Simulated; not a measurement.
# Se2CuSc, r2SCAN: a self-consistent calculation at fixed positions

Program: an electronic-structure code (development build), plane waves with its own PAW datasets. The cell is a slab in vacuum. It was generated, and needn't be a real material.

## Input

Lengths are in Å, energies in eV and positions fractional. Keys for the starting density, mixing and convergence are left out.

```yaml
crystal:
  lattice:
    - [3.883026, 0.0, 0.0]
    - [1.858823, -3.413233, 0.0]
    - [0.0, 0.0, 21.61069011]
  atoms:
    - { symbol: Se, position: [0.302329, 0.292708, 0.53699362] }
    - { symbol: Se, position: [0.664384, 0.669452, 0.39332386] }
    - { symbol: Cu, position: [0.331076, 0.318347, 0.43814681], spin: 1.0 }
    - { symbol: Sc, position: [0.980188, 0.972652, 0.60667614] }
kpoints:
  mp_grid: { grid: [5, 5, 1], shift: [0.5, 0.5, 0.0] }
magnetization:
  spin_polarized: true
scf:
  occupations: { method: cold, width: 0.0233 }
hamiltonian:
  pseudopotentials: { kind: paw }
  xc: r2scan
efield:
  axis: 3
  dipole_correction: true
  amplitude: 0.106
basis:
  ecutwfc: 500
```

## Result

- Free energy: -19729.1432 eV per cell, -4932.2858 eV per atom (its zero depends on the PAW datasets)
- Energy extrapolated to zero smearing: -19729.1430 eV per cell
- Valence electrons: 62
- k-points at the start of the run: 13
- Spin: collinear
- Total spin moment of the cell: about 1.0 μB

Electrons near each atom are the smooth valence density's integral over a sphere (radii in Å: Se 1.40, Cu 1.40, Sc 1.40). The spheres may overlap, only waves up to 11 Å⁻¹ are summed, and the values aren't ionic charges. The spin moments are the program's own, from other spheres that don't overlap.

| Atom | Electrons | Spin moment, μB |
|---|---|---|
| Se 1 | 15.27 | -0.01 |
| Se 2 | 14.91 | 0.02 |
| Cu 3 | 18.71 | 0.00 |
| Sc 4 | 9.33 | 0.33 |

Long-wave Fourier components of the smooth valence density, as the integral over the cell of the density times exp(-iG·r), in electrons:

| h k l | d, Å | Re | Im |
|---|---|---|---|
| 0 0 1 | 21.611 | -53.8 | -6.69 |
| 0 0 2 | 10.805 | 32.9 | 11.1 |
| 0 0 3 | 7.204 | -8.09 | -11.6 |
| 0 0 4 | 5.403 | -11.7 | 8.20 |
| 0 0 5 | 4.322 | 21.4 | -2.21 |
| 0 0 6 | 3.602 | -21.1 | -4.28 |
| 0 1 0 | 3.413 | -8.51 | -13.8 |
| 1 0 0 | 3.410 | -10.6 | -13.5 |
| 0 1 1 | 3.371 | 11.1 | 24.1 |
| 0 1 -1 | 3.371 | 5.11 | 5.60 |
| 1 0 1 | 3.368 | 13.2 | 24.3 |
| 1 0 -1 | 3.368 | 6.75 | 4.79 |
| 1 1 0 | 3.340 | -18.0 | 10.6 |
| 1 1 1 | 3.301 | 12.9 | -2.60 |

This state isn't known to be the ground state.
